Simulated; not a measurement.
# Ho2, r2SCAN: a self-consistent calculation at fixed positions

Program: an electronic-structure code (development build), plane waves with its own PAW datasets. The cell matches entry 9010994 of the Crystallography Open Database, at 0.990 times its volume per atom.

## Input

Lengths are in Å, energies in eV and positions fractional. Keys for the starting density, mixing and convergence are left out.

```yaml
crystal:
  lattice:
    - [1.78234, 3.0871, 0.0]
    - [-1.78234, 3.0871, 0.0]
    - [0.0, 0.0, 5.595988]
  atoms:
    - { symbol: Ho, position: [0.33333, 0.33334, 0.25] }
    - { symbol: Ho, position: [0.66666, 0.66667, 0.75] }
kpoints:
  mp_grid: { grid: [6, 6, 3], shift: [0.0, 0.0, 0.0] }
magnetization:
  spin_polarized: false
scf:
  occupations: { method: fermi_dirac, width: 0.133 }
  lower_state_search: standard
hamiltonian:
  pseudopotentials: { kind: paw }
  xc: r2scan
basis:
  ecutwfc: 500
```

## Result

- Free energy: -22656.0328 eV per cell, -11328.0164 eV per atom (its zero depends on the PAW datasets)
- Energy extrapolated to zero smearing: -22655.4967 eV per cell
- Valence electrons: 42
- k-points at the start of the run: 56 (the crystal's symmetry wasn't imposed)
- Spin: not polarised

Electrons near each atom are the smooth valence density's integral over a sphere (radii in Å: Ho 1.40). The spheres may overlap, only waves up to 11 Å⁻¹ are summed, and the values aren't ionic charges.

| Atom | Electrons |
|---|---|
| Ho 1 | 18.94 |
| Ho 2 | 18.94 |

Long-wave Fourier components of the smooth valence density, as its integral over the cell times exp(-iG·r), in electrons:

| h k l | d, Å | Re | Im |
|---|---|---|---|
| 0 1 0 | 3.087 | -13.7 | 0.00 |
| 1 0 0 | 3.087 | -13.7 | 0.00 |
| 1 1 0 | 3.087 | -13.7 | 0.00 |
| 0 0 2 | 2.798 | -25.7 | 0.00 |
| 0 1 1 | 2.703 | -21.8 | 0.00 |
| 0 1 -1 | 2.703 | 21.7 | 0.00 |
| 1 0 1 | 2.703 | -21.7 | 0.00 |
| 1 0 -1 | 2.703 | 21.7 | 0.00 |
| 1 1 1 | 2.703 | 21.7 | 0.00 |
| 1 1 -1 | 2.703 | -21.7 | 0.00 |
| 0 1 2 | 2.073 | 9.90 | 0.00 |
| 0 1 -2 | 2.073 | 9.91 | 0.00 |
| 1 0 2 | 2.073 | 9.91 | 0.00 |
| 1 0 -2 | 2.073 | 9.91 | 0.00 |

This state isn't known to be the ground state.
